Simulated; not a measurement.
# Nd4O4Cd2Se4, r2SCAN: a self-consistent calculation at fixed positions

Program: an electronic-structure code (development build), plane waves with its own PAW datasets. The cell is a known structure type with other elements put in, at an estimated volume. It was generated, and needn't be a real material.

## Input

Lengths are in Å, energies in eV and positions fractional. Keys for the starting density, mixing and convergence are left out.

```yaml
crystal:
  lattice:
    - [4.01289, 0.0, 0.0]
    - [0.0, 4.01289, 0.0]
    - [0.0, 0.0, 18.460818]
  atoms:
    - { symbol: Nd, position: [0.5, 0.0, 0.18464] }
    - { symbol: Nd, position: [0.5, 0.0, 0.68464] }
    - { symbol: Nd, position: [0.0, 0.5, 0.31536] }
    - { symbol: Nd, position: [0.0, 0.5, 0.81536] }
    - { symbol: O, position: [0.0, 0.0, 0.24891] }
    - { symbol: O, position: [0.5, 0.5, 0.74891] }
    - { symbol: O, position: [0.5, 0.5, 0.25109] }
    - { symbol: O, position: [0.0, 0.0, 0.75109] }
    - { symbol: Cd, position: [0.0, 0.0, 0.0] }
    - { symbol: Cd, position: [0.5, 0.5, 0.5] }
    - { symbol: Se, position: [0.0, 0.5, 0.59314] }
    - { symbol: Se, position: [0.0, 0.5, 0.09314] }
    - { symbol: Se, position: [0.5, 0.0, 0.90686] }
    - { symbol: Se, position: [0.5, 0.0, 0.40686] }
kpoints:
  mp_grid: { grid: [5, 5, 1], shift: [0.0, 0.0, 0.0] }
magnetization:
  spin_polarized: false
scf:
  occupations: { method: fermi_dirac, width: 0.0954 }
  lower_state_search: standard
hamiltonian:
  pseudopotentials: { kind: paw }
  xc: r2scan
basis:
  ecutwfc: 500
```

## Result

- Free energy: -70117.8175 eV per cell, -5008.4155 eV per atom (its zero depends on the PAW datasets)
- Energy extrapolated to zero smearing: -70117.1320 eV per cell
- Valence electrons: 184
- k-points at the start of the run: 6
- Spin: not polarised

Electrons near each atom are the smooth valence density's integral over a sphere (radii in Å: Nd 1.40, O 0.95, Cd 1.40, Se 1.40). The spheres may overlap, only waves up to 11 Å⁻¹ are summed, and the values aren't ionic charges.

| Atom | Electrons |
|---|---|
| Nd 1 | 11.51 |
| Nd 2 | 11.51 |
| Nd 3 | 11.51 |
| Nd 4 | 11.51 |
| O 5 | 5.73 |
| O 6 | 5.73 |
| O 7 | 5.73 |
| O 8 | 5.73 |
| Cd 9 | 18.75 |
| Cd 10 | 18.75 |
| Se 11 | 15.10 |
| Se 12 | 15.10 |
| Se 13 | 15.10 |
| Se 14 | 15.10 |

Long-wave Fourier components of the smooth valence density, as its integral over the cell times exp(-iG·r), in electrons:

| h k l | d, Å | Re | Im |
|---|---|---|---|
| 0 0 2 | 9.230 | 3.91 | 0.00 |
| 0 0 4 | 4.615 | 14.6 | 0.00 |
| 0 1 1 | 3.921 | 31.0 | 0.00 |
| 0 1 -1 | 3.921 | 31.0 | 0.00 |
| 1 0 1 | 3.921 | 31.0 | 0.00 |
| 1 0 -1 | 3.921 | 31.0 | 0.00 |
| 0 1 2 | 3.680 | 0.00 | 21.7 |
| 0 1 -2 | 3.680 | 0.00 | -21.7 |
| 1 0 2 | 3.680 | 0.00 | -21.7 |
| 1 0 -2 | 3.680 | 0.00 | 21.7 |
| 0 1 3 | 3.361 | 28.4 | 0.00 |
| 0 1 -3 | 3.361 | 28.4 | 0.00 |
| 1 0 3 | 3.361 | 28.4 | 0.00 |
| 1 0 -3 | 3.361 | 28.4 | 0.00 |

This state isn't known to be the ground state.
